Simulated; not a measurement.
# Na2F2, revPBE: a self-consistent calculation at fixed positions

Program: an electronic-structure code (development build), plane waves with its own PAW datasets. The cell is a known structure type with other elements put in, at an estimated volume, with no exact symmetry. It was generated, and needn't be a real material.

## Input

Lengths are in Å, energies in eV and positions fractional. Keys for the starting density, mixing and convergence are left out.

```yaml
crystal:
  lattice:
    - [-2.257707, 4.50474038, 2.23226467]
    - [2.28130175, -0.00303432, 2.26192806]
    - [2.26992928, 2.25431276, 0.00833814]
  atoms:
    - { symbol: Na, position: [0.003795, 0.948241, 0.011112] }
    - { symbol: Na, position: [0.494209, 0.469956, 0.032881] }
    - { symbol: F, position: [0.244263, 0.736751, 0.506019] }
    - { symbol: F, position: [0.764983, 0.223981, 0.482115] }
kpoints:
  mp_grid: { grid: [4, 7, 7], shift: [0.0, 0.0, 0.5] }
magnetization:
  spin_polarized: false
scf:
  occupations: { method: fermi_dirac }
  lower_state_search: "off"
hamiltonian:
  pseudopotentials: { kind: paw }
  xc: revpbe
basis:
  ecutwfc: 420
```

## Result

- Free energy: -4601.4073 eV per cell, -1150.3518 eV per atom (its zero depends on the PAW datasets)
- Energy extrapolated to zero smearing: -4601.4073 eV per cell
- Valence electrons: 32
- k-points at the start of the run: 99
- Spin: not polarised

Electrons near each atom are the smooth valence density's integral over a sphere (radii in Å: Na 1.40, F 0.96). The spheres may overlap, only waves up to 11 Å⁻¹ are summed, and the values aren't ionic charges.

| Atom | Electrons |
|---|---|
| Na 1 | 8.64 |
| Na 2 | 8.51 |
| F 3 | 6.77 |
| F 4 | 6.76 |

Long-wave Fourier components of the smooth valence density, as its integral over the cell times exp(-iG·r), in electrons:

| h k l | d, Å | Re | Im |
|---|---|---|---|
| 1 0 0 | 5.191 | 0.88 | -0.49 |
| 0 1 1 | 2.741 | -1.41 | 1.54 |
| 0 1 0 | 2.726 | 0.20 | 0.90 |
| 1 0 1 | 2.720 | 0.17 | 0.49 |
| 1 -1 0 | 2.619 | 2.04 | -1.56 |
| 1 1 1 | 2.614 | 2.26 | 0.22 |
| 0 0 1 | 2.601 | 2.22 | -2.11 |
| 2 0 0 | 2.596 | 2.41 | 0.75 |
| 1 -1 -1 | 2.270 | 20.3 | -2.99 |
| 2 0 1 | 2.254 | 20.6 | -1.64 |
| 1 1 0 | 2.250 | 20.2 | 3.86 |
| 2 -1 0 | 2.079 | -1.73 | -1.11 |
| 2 1 1 | 2.068 | -0.23 | 0.82 |
| 1 0 -1 | 2.064 | -0.99 | -0.99 |

This state isn't known to be the ground state.
